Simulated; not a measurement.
# S4GeHgCu2, r2SCAN: a self-consistent calculation at fixed positions

Program: an electronic-structure code (development build), plane waves with its own PAW datasets. The cell is strained, with displaced atoms. It was generated, and needn't be a real material.

## Input

Lengths are in Å, energies in eV and positions fractional. Keys for the starting density, mixing and convergence are left out.

```yaml
crystal:
  lattice:
    - [0.106273, 5.306187, 0.043128]
    - [5.339231, 0.106273, 0.043655]
    - [2.680816, 2.664801, -5.121724]
  atoms:
    - { symbol: S, position: [0.394497, 0.40731, 0.736563] }
    - { symbol: S, position: [0.608141, 0.142622, 0.265871] }
    - { symbol: S, position: [0.868896, 0.856508, 0.734365] }
    - { symbol: S, position: [0.141887, 0.605495, 0.26781] }
    - { symbol: Ge, position: [0.510771, 0.500964, 0.996417] }
    - { symbol: Hg, position: [0.00243, 0.989974, 0.990701] }
    - { symbol: Cu, position: [0.751392, 0.248233, 0.506764] }
    - { symbol: Cu, position: [0.252406, 0.744732, 0.497805] }
kpoints:
  mp_grid: { grid: [4, 4, 4], shift: [0.0, 0.0, 0.0] }
magnetization:
  spin_polarized: true
scf:
  occupations: { method: fermi_dirac }
hamiltonian:
  pseudopotentials: { kind: paw }
  xc: r2scan
basis:
  ecutwfc: 500
```

## Result

- Free energy: -35018.9551 eV per cell, -4377.3694 eV per atom (its zero depends on the PAW datasets)
- Energy extrapolated to zero smearing: -35018.9538 eV per cell
- Valence electrons: 96
- k-points at the start of the run: 36
- Spin: collinear, with every site's spin moment under 0.01 μB

Electrons near each atom are the smooth valence density's integral over a sphere (radii in Å: S 1.32, Ge 1.40, Hg 1.40, Cu 1.40). The spheres may overlap, only waves up to 11 Å⁻¹ are summed, and the values aren't ionic charges.

| Atom | Electrons |
|---|---|
| S 1 | 5.60 |
| S 2 | 5.58 |
| S 3 | 5.65 |
| S 4 | 5.60 |
| Ge 5 | 13.45 |
| Hg 6 | 18.82 |
| Cu 7 | 18.95 |
| Cu 8 | 19.11 |

Long-wave Fourier components of the smooth valence density, as the integral over the cell of the density times exp(-iG·r), in electrons:

| h k l | d, Å | Re | Im |
|---|---|---|---|
| 0 0 1 | 5.164 | -7.47 | 1.74 |
| 0 1 0 | 4.771 | 2.57 | 1.37 |
| 1 0 0 | 4.747 | 3.41 | 0.40 |
| 0 1 1 | 4.710 | 4.24 | 1.46 |
| 1 0 1 | 4.687 | 2.64 | 1.42 |
| 1 1 1 | 3.838 | -6.46 | 0.38 |
| 1 -1 0 | 3.688 | -6.56 | -0.65 |
| 1 1 0 | 3.115 | 52.7 | 11.2 |
| 1 1 2 | 3.047 | 50.9 | -9.22 |
| 1 -1 1 | 3.002 | 51.3 | 8.24 |
| 1 -1 -1 | 3.002 | 51.1 | -13.4 |
| 0 1 -1 | 2.914 | 3.44 | 0.39 |
| 1 0 -1 | 2.908 | 4.41 | -0.14 |
| 0 1 2 | 2.872 | 1.73 | 1.57 |

This state isn't known to be the ground state.
